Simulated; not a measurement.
# K2C2F4, PBE: a self-consistent calculation at fixed positions

Program: an electronic-structure code (development build), plane waves with its own PAW datasets. The cell is a known structure type with other elements put in, at an estimated volume, with no exact symmetry. It was generated, and needn't be a real material.

## Input

Lengths are in Å, energies in eV and positions fractional. Keys for the starting density, mixing and convergence are left out.

```yaml
crystal:
  lattice:
    - [-2.85217204, 2.86921005, 3.51504921]
    - [2.6241565, -2.81822309, 3.28275133]
    - [3.00307069, 2.96912075, -3.47259714]
  atoms:
    - { symbol: K, position: [0.264474, 0.270887, 0.020439] }
    - { symbol: K, position: [0.747225, 0.755414, 0.00893] }
    - { symbol: C, position: [0.47947, 0.976511, 0.479542] }
    - { symbol: C, position: [0.991079, 0.487565, 0.48165] }
    - { symbol: F, position: [0.645218, 0.148767, 0.795159] }
    - { symbol: F, position: [0.156502, 0.366699, 0.511145] }
    - { symbol: F, position: [0.36508, 0.856911, 0.204595] }
    - { symbol: F, position: [0.854502, 0.639857, 0.483437] }
kpoints:
  mp_grid: { grid: [4, 4, 4], shift: [0.5, 0.0, 0.5] }
magnetization:
  spin_polarized: false
scf:
  occupations: { method: fermi_dirac, width: 0.0609 }
  lower_state_search: "off"
hamiltonian:
  pseudopotentials: { kind: paw }
  xc: pbe
basis:
  ecutwfc: 420
```

## Result

- Free energy: -6790.0010 eV per cell, -848.7501 eV per atom (its zero depends on the PAW datasets)
- Energy extrapolated to zero smearing: -6789.9448 eV per cell
- Valence electrons: 54
- k-points at the start of the run: 32
- Spin: not polarised

Electrons near each atom are the smooth valence density's integral over a sphere (radii in Å: K 1.40, C 1.06, F 0.96). The spheres may overlap, only waves up to 11 Å⁻¹ are summed, and the values aren't ionic charges.

| Atom | Electrons |
|---|---|
| K 1 | 7.90 |
| K 2 | 7.90 |
| C 3 | 5.85 |
| C 4 | 6.87 |
| F 5 | 6.89 |
| F 6 | 7.11 |
| F 7 | 7.11 |
| F 8 | 7.12 |

Long-wave Fourier components of the smooth valence density, as its integral over the cell times exp(-iG·r), in electrons:

| h k l | d, Å | Re | Im |
|---|---|---|---|
| 1 0 -1 | 4.476 | -1.21 | 0.52 |
| 1 0 0 | 4.461 | -1.46 | -0.07 |
| 0 1 -1 | 4.385 | -0.35 | -0.44 |
| 0 1 0 | 4.187 | -1.09 | 0.16 |
| 0 0 1 | 4.156 | -1.91 | -2.15 |
| 1 -1 0 | 3.940 | -2.64 | 0.86 |
| 1 1 -1 | 3.393 | 15.9 | -0.34 |
| 1 -1 1 | 2.916 | 8.10 | 0.11 |
| 1 -1 -1 | 2.806 | 8.49 | 0.67 |
| 1 1 -2 | 2.678 | -19.1 | -0.01 |
| 2 0 -1 | 2.650 | -20.0 | -0.22 |
| 1 1 0 | 2.581 | -19.3 | 0.41 |
| 0 2 -1 | 2.498 | -18.8 | 0.20 |
| 0 1 -2 | 2.479 | -13.4 | 0.72 |

This state isn't known to be the ground state.
